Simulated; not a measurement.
# Fe2C2O6, r2SCAN: a self-consistent calculation at fixed positions

Program: an electronic-structure code (development build), plane waves with its own PAW datasets. The cell matches entry 9016082 of the Crystallography Open Database, at 1.018 times its volume per atom.

## Input

Lengths are in Å, energies in eV and positions fractional. Keys for the starting density, mixing and convergence are left out.

```yaml
crystal:
  lattice:
    - [2.33911129, 1.35048716, 5.07058963]
    - [-2.33911129, 1.35048716, 5.07058963]
    - [0.0, -2.70097432, 5.07058963]
  atoms:
    - { symbol: Fe, position: [0.0, 0.0, 0.0] }
    - { symbol: Fe, position: [0.5, 0.5, 0.5] }
    - { symbol: C, position: [0.25, 0.25, 0.25] }
    - { symbol: C, position: [0.75, 0.75, 0.75] }
    - { symbol: O, position: [0.525, 0.975, 0.25] }
    - { symbol: O, position: [0.25, 0.525, 0.975] }
    - { symbol: O, position: [0.975, 0.25, 0.525] }
    - { symbol: O, position: [0.475, 0.025, 0.75] }
    - { symbol: O, position: [0.75, 0.475, 0.025] }
    - { symbol: O, position: [0.025, 0.75, 0.475] }
kpoints:
  mp_grid: { grid: [5, 5, 5], shift: [0.0, 0.0, 0.0] }
magnetization:
  spin_polarized: false
scf:
  occupations: { method: fermi_dirac }
  lower_state_search: "off"
hamiltonian:
  pseudopotentials: { kind: paw }
  xc: r2scan
basis:
  ecutwfc: 500
```

## Result

- Free energy: -12882.3419 eV per cell, -1288.2342 eV per atom (its zero depends on the PAW datasets)
- Energy extrapolated to zero smearing: -12882.3416 eV per cell
- Valence electrons: 76
- k-points at the start of the run: 19
- Spin: not polarised

Electrons near each atom are the smooth valence density's integral over a sphere (radii in Å: Fe 1.40, C 1.06, O 0.95). The spheres may overlap, only waves up to 11 Å⁻¹ are summed, and the values aren't ionic charges.

| Atom | Electrons |
|---|---|
| Fe 1 | 15.45 |
| Fe 2 | 15.45 |
| C 3 | 5.93 |
| C 4 | 5.93 |
| O 5 | 5.98 |
| O 6 | 5.98 |
| O 7 | 5.98 |
| O 8 | 5.98 |
| O 9 | 5.98 |
| O 10 | 5.98 |

Long-wave Fourier components of the smooth valence density, as its integral over the cell times exp(-iG·r), in electrons:

| h k l | d, Å | Re | Im |
|---|---|---|---|
| 0 1 1 | 3.576 | 13.3 | 0.00 |
| 1 0 1 | 3.576 | 13.3 | 0.00 |
| 1 1 0 | 3.576 | 13.3 | 0.00 |
| 1 2 1 | 2.773 | 31.1 | 0.00 |
| 2 1 1 | 2.773 | 31.1 | 0.00 |
| 1 1 2 | 2.773 | 31.1 | 0.00 |
| 2 2 2 | 2.535 | -6.30 | 0.00 |
| 1 -1 0 | 2.339 | 12.9 | 0.00 |
| 0 1 -1 | 2.339 | 12.9 | 0.00 |
| 1 0 -1 | 2.339 | 12.9 | 0.00 |
| 0 2 1 | 2.124 | 14.9 | 0.00 |
| 1 2 0 | 2.124 | -14.9 | 0.00 |
| 2 0 1 | 2.124 | -14.9 | 0.00 |
| 2 1 0 | 2.124 | 14.9 | 0.00 |

This state isn't known to be the ground state.
